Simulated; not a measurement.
# Co4Gd, r2SCAN: a self-consistent calculation at fixed positions

Program: an electronic-structure code (development build), plane waves with its own PAW datasets. The cell is a crystal's, with a point defect. It was generated, and needn't be a real material.

## Input

Lengths are in Å, energies in eV and positions fractional. Keys for the starting density, mixing and convergence are left out.

```yaml
crystal:
  lattice:
    - [4.703483, 0.06345, -0.030435]
    - [-2.296792, 4.18112, 0.003739]
    - [-0.024477, -0.01066, 3.845898]
  atoms:
    - { symbol: Co, position: [0.508375, 0.540326, 0.474959] }
    - { symbol: Co, position: [0.956742, 0.462777, 0.41395] }
    - { symbol: Co, position: [0.291131, 0.679278, 0.0789] }
    - { symbol: Co, position: [0.600241, 0.308276, 0.051573] }
    - { symbol: Gd, position: [0.000716, 0.01118, 0.012029] }
kpoints:
  mp_grid: { grid: [4, 4, 5], shift: [0.0, 0.0, 0.0] }
magnetization:
  spin_polarized: false
scf:
  occupations: { method: fermi_dirac, width: 0.0268 }
  lower_state_search: standard
hamiltonian:
  pseudopotentials: { kind: paw }
  xc: r2scan
basis:
  ecutwfc: 500
```

## Result

- Free energy: -29858.9990 eV per cell, -5971.7998 eV per atom (its zero depends on the PAW datasets)
- Energy extrapolated to zero smearing: -29858.9801 eV per cell
- Valence electrons: 86
- k-points at the start of the run: 42
- Spin: not polarised

Electrons near each atom are the smooth valence density's integral over a sphere (radii in Å: Co 1.39, Gd 1.40). The spheres may overlap, only waves up to 11 Å⁻¹ are summed, and the values aren't ionic charges.

| Atom | Electrons |
|---|---|
| Co 1 | 17.15 |
| Co 2 | 17.59 |
| Co 3 | 17.43 |
| Co 4 | 17.25 |
| Gd 5 | 16.08 |

Long-wave Fourier components of the smooth valence density, as its integral over the cell times exp(-iG·r), in electrons:

| h k l | d, Å | Re | Im |
|---|---|---|---|
| 0 1 0 | 4.212 | -26.2 | -1.12 |
| 1 0 0 | 4.153 | -2.69 | -0.90 |
| 1 -1 0 | 4.060 | -1.95 | -1.42 |
| 0 0 1 | 3.846 | 12.3 | -21.6 |
| 0 1 -1 | 2.847 | 22.5 | -13.6 |
| 1 0 -1 | 2.841 | 1.46 | -6.83 |
| 0 1 1 | 2.833 | 23.6 | 8.73 |
| 1 -1 -1 | 2.804 | -2.81 | -14.7 |
| 1 0 1 | 2.802 | -1.67 | -7.26 |
| 1 -1 1 | 2.780 | -2.44 | 3.51 |
| 1 1 0 | 2.439 | 29.6 | -1.25 |
| 1 -2 0 | 2.383 | 29.9 | -0.17 |
| 2 -1 0 | 2.351 | 4.44 | 8.65 |
| 0 2 0 | 2.106 | 11.0 | -2.38 |

This state isn't known to be the ground state.
